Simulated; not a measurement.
# C6Zr6, PBE: a self-consistent calculation at fixed positions

Program: an electronic-structure code (development build), plane waves with its own PAW datasets. The cell is a slab in vacuum. It was generated, and needn't be a real material.

## Input

Lengths are in Å, energies in eV and positions fractional. Keys for the starting density, mixing and convergence are left out.

```yaml
crystal:
  lattice:
    - [3.348009, 0.0, 0.0]
    - [1.665616, 2.894416, 0.0]
    - [0.0, 0.0, 25.093997]
  atoms:
    - { symbol: C, position: [0.084197, 0.067314, 0.028472] }
    - { symbol: C, position: [0.412093, 0.425492, 0.132023] }
    - { symbol: C, position: [0.743481, 0.765733, 0.247515] }
    - { symbol: C, position: [0.065184, 0.085155, 0.354016] }
    - { symbol: C, position: [0.409892, 0.417029, 0.462149] }
    - { symbol: C, position: [0.73344, 0.772101, 0.570905] }
    - { symbol: Zr, position: [0.752915, 0.730264, 0.082424] }
    - { symbol: Zr, position: [0.081796, 0.073572, 0.187954] }
    - { symbol: Zr, position: [0.419811, 0.432459, 0.298035] }
    - { symbol: Zr, position: [0.740994, 0.758271, 0.404273] }
    - { symbol: Zr, position: [0.075042, 0.104253, 0.514707] }
    - { symbol: Zr, position: [0.421629, 0.420178, 0.623449] }
kpoints:
  mp_grid: { grid: [6, 6, 1], shift: [0.5, 0.0, 0.0] }
magnetization:
  spin_polarized: false
scf:
  occupations: { method: fermi_dirac }
  lower_state_search: "off"
hamiltonian:
  pseudopotentials: { kind: paw }
  xc: pbe
basis:
  ecutwfc: 420
```

## Result

- Free energy: -26612.6028 eV per cell, -2217.7169 eV per atom (its zero depends on the PAW datasets)
- Energy extrapolated to zero smearing: -26612.4844 eV per cell
- Valence electrons: 96
- k-points at the start of the run: 18
- Spin: not polarised

Electrons near each atom are the smooth valence density's integral over a sphere (radii in Å: C 1.06, Zr 1.40). The spheres may overlap, only waves up to 11 Å⁻¹ are summed, and the values aren't ionic charges.

| Atom | Electrons |
|---|---|
| C 1 | 3.32 |
| C 2 | 3.83 |
| C 3 | 3.79 |
| C 4 | 3.84 |
| C 5 | 3.78 |
| C 6 | 3.79 |
| Zr 7 | 10.31 |
| Zr 8 | 10.15 |
| Zr 9 | 10.27 |
| Zr 10 | 10.24 |
| Zr 11 | 10.22 |
| Zr 12 | 10.05 |

Long-wave Fourier components of the smooth valence density, as its integral over the cell times exp(-iG·r), in electrons:

| h k l | d, Å | Re | Im |
|---|---|---|---|
| 0 0 1 | 25.094 | -21.9 | -35.5 |
| 0 0 2 | 12.547 | 8.21 | -17.0 |
| 0 0 3 | 8.365 | -1.97 | -0.20 |
| 0 0 4 | 6.274 | -8.14 | -9.28 |
| 0 0 5 | 5.019 | 1.08 | -5.24 |
| 0 0 6 | 4.182 | -2.49 | 1.61 |
| 0 0 7 | 3.585 | -6.59 | -3.41 |
| 0 0 8 | 3.137 | 0.68 | -5.70 |
| 1 0 0 | 2.902 | -0.38 | 0.74 |
| 1 1 0 | 2.895 | 1.05 | -0.62 |
| 0 1 0 | 2.894 | -0.46 | 0.61 |
| 1 0 1 | 2.883 | 5.57 | -0.43 |
| 1 0 -1 | 2.883 | 1.37 | 5.03 |
| 1 1 1 | 2.876 | -5.22 | -2.14 |

This state isn't known to be the ground state.
